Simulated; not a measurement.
# Rh3IGa4, PBE: a self-consistent calculation at fixed positions

Program: an electronic-structure code (development build), plane waves with its own PAW datasets. The cell is a crystal's, with a point defect. It was generated, and needn't be a real material.

## Input

Lengths are in Å, energies in eV and positions fractional. Keys for the starting density, mixing and convergence are left out.

```yaml
crystal:
  lattice:
    - [6.434316, 0.003373, 0.093201]
    - [0.003373, 6.598962, 0.109625]
    - [0.0466, 0.054812, 3.163081]
  atoms:
    - { symbol: Rh, position: [0.252229, 0.202851, 0.604338] }
    - { symbol: Rh, position: [0.252773, 0.771899, 0.464051] }
    - { symbol: I, position: [0.801631, 0.252397, 0.48233] }
    - { symbol: Rh, position: [0.708053, 0.771466, 0.54587] }
    - { symbol: Ga, position: [0.038301, 0.008927, 0.904483] }
    - { symbol: Ga, position: [0.995065, 0.532323, 0.070611] }
    - { symbol: Ga, position: [0.498956, 0.971856, 0.012263] }
    - { symbol: Ga, position: [0.518411, 0.478725, 0.952767] }
kpoints:
  mp_grid: { grid: [3, 3, 6], shift: [0.5, 0.0, 0.0] }
magnetization:
  spin_polarized: false
scf:
  occupations: { method: fermi_dirac }
  lower_state_search: "off"
hamiltonian:
  pseudopotentials: { kind: paw }
  xc: pbe
basis:
  ecutwfc: 420
```

## Result

- Free energy: -41851.7729 eV per cell, -5231.4716 eV per atom (its zero depends on the PAW datasets)
- Energy extrapolated to zero smearing: -41851.7079 eV per cell
- Valence electrons: 120
- k-points at the start of the run: 28
- Spin: not polarised

Electrons near each atom are the smooth valence density's integral over a sphere (radii in Å: Rh 1.40, I 1.40, Ga 1.40). The spheres may overlap, only waves up to 11 Å⁻¹ are summed, and the values aren't ionic charges.

| Atom | Electrons |
|---|---|
| Rh 1 | 16.48 |
| Rh 2 | 16.24 |
| I 3 | 15.34 |
| Rh 4 | 16.21 |
| Ga 5 | 12.73 |
| Ga 6 | 12.03 |
| Ga 7 | 12.33 |
| Ga 8 | 11.94 |

Long-wave Fourier components of the smooth valence density, as its integral over the cell times exp(-iG·r), in electrons:

| h k l | d, Å | Re | Im |
|---|---|---|---|
| 0 1 0 | 6.596 | 8.59 | 3.06 |
| 1 0 0 | 6.432 | -0.01 | -2.93 |
| 1 1 0 | 4.606 | -1.05 | -15.3 |
| 1 -1 0 | 4.604 | -0.45 | -1.87 |
| 0 2 0 | 3.298 | -6.40 | 1.07 |
| 2 0 0 | 3.216 | -4.75 | -4.44 |
| 0 0 1 | 3.161 | -6.63 | 9.73 |
| 1 2 0 | 2.935 | -6.77 | -11.9 |
| 1 -2 0 | 2.934 | 6.14 | 9.34 |
| 2 1 0 | 2.891 | 4.22 | -2.86 |
| 2 -1 0 | 2.890 | -16.7 | -3.53 |
| 0 1 1 | 2.889 | 0.66 | 6.74 |
| 1 0 1 | 2.870 | 0.87 | -3.03 |
| 0 1 -1 | 2.813 | -10.9 | -8.06 |

This state isn't known to be the ground state.
